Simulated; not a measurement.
# MgZnAg2, PBE: a self-consistent calculation at fixed positions

Program: an electronic-structure code (development build), plane waves with its own PAW datasets. The cell is strained, with displaced atoms. It was generated, and needn't be a real material.

## Input

Lengths are in Å, energies in eV and positions fractional. Keys for the starting density, mixing and convergence are left out.

```yaml
crystal:
  lattice:
    - [0.06961, 3.304844, 3.315369]
    - [3.286487, 0.053059, 3.33192]
    - [3.210248, 3.245156, 0.129299]
  atoms:
    - { symbol: Mg, position: [0.063789, 0.938976, 0.991792] }
    - { symbol: Zn, position: [0.488621, 0.472668, 0.477944] }
    - { symbol: Ag, position: [0.248216, 0.230112, 0.252013] }
    - { symbol: Ag, position: [0.749387, 0.75312, 0.737427] }
kpoints:
  mp_grid: { grid: [5, 5, 5], shift: [0.5, 0.0, 0.5] }
magnetization:
  spin_polarized: false
scf:
  occupations: { method: fermi_dirac }
  lower_state_search: "off"
hamiltonian:
  pseudopotentials: { kind: paw }
  xc: pbe
basis:
  ecutwfc: 420
```

## Result

- Free energy: -20424.3852 eV per cell, -5106.0963 eV per atom (its zero depends on the PAW datasets)
- Energy extrapolated to zero smearing: -20424.3687 eV per cell
- Valence electrons: 60
- k-points at the start of the run: 63
- Spin: not polarised

Electrons near each atom are the smooth valence density's integral over a sphere (radii in Å: Mg 1.40, Zn 1.40, Ag 1.40). The spheres may overlap, only waves up to 11 Å⁻¹ are summed, and the values aren't ionic charges.

| Atom | Electrons |
|---|---|
| Mg 1 | 9.10 |
| Zn 2 | 11.21 |
| Ag 3 | 18.11 |
| Ag 4 | 18.16 |

Long-wave Fourier components of the smooth valence density, as its integral over the cell times exp(-iG·r), in electrons:

| h k l | d, Å | Re | Im |
|---|---|---|---|
| 1 1 1 | 3.837 | -1.84 | -3.35 |
| 0 1 0 | 3.756 | 0.04 | 1.42 |
| 1 0 0 | 3.729 | -2.12 | -3.72 |
| 0 0 1 | 3.639 | -2.83 | -0.93 |
| 1 1 0 | 3.255 | -10.7 | 0.39 |
| 1 0 1 | 3.247 | -11.1 | -1.79 |
| 0 1 1 | 3.211 | -11.4 | 3.52 |
| 2 1 1 | 2.340 | 32.3 | 2.92 |
| 1 2 1 | 2.339 | 31.6 | 9.22 |
| 1 -1 0 | 2.287 | 31.0 | -5.95 |
| 1 1 2 | 2.280 | 31.7 | 6.50 |
| 0 1 -1 | 2.260 | 32.0 | 2.61 |
| 1 0 -1 | 2.236 | 31.5 | -3.62 |
| 2 2 1 | 2.004 | 2.34 | -3.38 |

This state isn't known to be the ground state.
